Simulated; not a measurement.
# SmIn3, a composed functional: a self-consistent calculation at fixed positions

Program: an electronic-structure code (development build), plane waves with its own PAW datasets. The cell matches entry 1539321 of the Crystallography Open Database, at 1.033 times its volume per atom.

## Input

Lengths are in Å, energies in eV and positions fractional. Keys for the starting density, mixing and convergence are left out.

```yaml
crystal:
  lattice:
    - [4.670672, 0.0, 0.0]
    - [0.0, 4.670672, 0.0]
    - [0.0, 0.0, 4.670672]
  atoms:
    - { symbol: Sm, position: [0.0, 0.0, 0.0] }
    - { symbol: In, position: [0.0, 0.5, 0.5] }
    - { symbol: In, position: [0.5, 0.0, 0.5] }
    - { symbol: In, position: [0.5, 0.5, 0.0] }
kpoints:
  mp_grid: { grid: [2, 2, 2], shift: [0, 0, 0] }
magnetization:
  spin_polarized: false
scf:
  occupations: { method: fermi_dirac }
hamiltonian:
  pseudopotentials: { kind: paw }
  xc: { exchange: pbe, correlation: pbe, exx: { coeff: 0.441 } }
basis:
  ecutwfc: 420
```

## Result

The hybrid ran on the mesh above. Its free energy and density were then corrected to a 4×4×4 mesh, by adding the change that a PBE run showed between the two meshes.

- Free energy: -25052.0731 eV per cell, -6263.0183 eV per atom (its zero depends on the PAW datasets)
- Valence electrons: 55
- Spin: not polarised

Electrons near each atom are the smooth valence density's integral over a sphere (radii in Å: Sm 1.40, In 1.40). The spheres may overlap, only waves up to 11 Å⁻¹ are summed, and the values aren't ionic charges.

| Atom | Electrons |
|---|---|
| Sm 1 | 13.85 |
| In 2 | 11.44 |
| In 3 | 11.45 |
| In 4 | 11.44 |

Long-wave Fourier components of the smooth valence density, as its integral over the cell times exp(-iG·r), in electrons:

| h k l | d, Å | Re | Im |
|---|---|---|---|
| 0 0 1 | 4.671 | 1.95 | 0.00 |
| 0 1 0 | 4.671 | 1.96 | 0.00 |
| 1 0 0 | 4.671 | 1.95 | 0.00 |
| 0 1 1 | 3.303 | 1.31 | 0.00 |
| 0 1 -1 | 3.303 | 1.35 | 0.00 |
| 1 0 1 | 3.303 | 1.35 | 0.00 |
| 1 0 -1 | 3.303 | 1.34 | 0.00 |
| 1 1 0 | 3.303 | 1.35 | 0.00 |
| 1 -1 0 | 3.303 | 1.31 | 0.00 |
| 1 1 1 | 2.697 | 28.3 | 0.00 |
| 1 1 -1 | 2.697 | 28.3 | 0.00 |
| 1 -1 1 | 2.697 | 28.3 | 0.00 |
| 1 -1 -1 | 2.697 | 28.3 | 0.00 |
| 0 0 2 | 2.335 | 24.2 | 0.00 |

A later search on this cell and these settings reached a lower state, so the state above isn't the ground state.
